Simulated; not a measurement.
# TbHg, PBE: a self-consistent calculation at fixed positions

Program: an electronic-structure code (development build), plane waves with its own PAW datasets. The cell is strained, with displaced atoms. It was generated, and needn't be a real material.

## Input

Lengths are in Å, energies in eV and positions fractional. Keys for the starting density, mixing and convergence are left out.

```yaml
crystal:
  lattice:
    - [3.799691, 0.003237, 0.083743]
    - [0.003237, 3.695242, 0.048567]
    - [0.083743, 0.048567, 3.833198]
  atoms:
    - { symbol: Tb, position: [0.478295, 0.485362, 0.503217] }
    - { symbol: Hg, position: [0.952215, 0.990808, 0.052143] }
kpoints:
  mp_grid: { grid: [5, 5, 5], shift: [0.0, 0.5, 0.0] }
magnetization:
  spin_polarized: false
scf:
  occupations: { method: fermi_dirac }
  lower_state_search: "off"
hamiltonian:
  pseudopotentials: { kind: paw }
  xc: pbe
basis:
  ecutwfc: 420
```

## Result

- Free energy: -23753.2942 eV per cell, -11876.6471 eV per atom (its zero depends on the PAW datasets)
- Energy extrapolated to zero smearing: -23752.8775 eV per cell
- Valence electrons: 39
- k-points at the start of the run: 63
- Spin: not polarised

Electrons near each atom are the smooth valence density's integral over a sphere (radii in Å: Tb 1.40, Hg 1.40). The spheres may overlap, only waves up to 11 Å⁻¹ are summed, and the values aren't ionic charges.

| Atom | Electrons |
|---|---|
| Tb 1 | 16.84 |
| Hg 2 | 18.66 |

Long-wave Fourier components of the smooth valence density, as its integral over the cell times exp(-iG·r), in electrons:

| h k l | d, Å | Re | Im |
|---|---|---|---|
| 0 0 1 | 3.829 | 0.41 | -4.52 |
| 1 0 0 | 3.797 | 0.65 | 2.54 |
| 0 1 0 | 3.694 | 1.20 | -0.39 |
| 1 0 1 | 2.757 | 22.4 | 0.95 |
| 0 1 1 | 2.694 | 21.5 | -2.25 |
| 1 1 0 | 2.649 | 20.7 | 6.28 |
| 1 -1 0 | 2.647 | 21.3 | 3.13 |
| 1 0 -1 | 2.639 | 19.3 | 8.13 |
| 0 1 -1 | 2.625 | 20.6 | 5.31 |
| 1 1 1 | 2.230 | 0.23 | -1.58 |
| 1 -1 1 | 2.190 | -0.03 | -0.96 |
| 1 -1 -1 | 2.165 | -1.38 | 4.11 |
| 1 1 -1 | 2.130 | -1.71 | 3.26 |
| 0 0 2 | 1.915 | 13.0 | -4.68 |

This state isn't known to be the ground state.
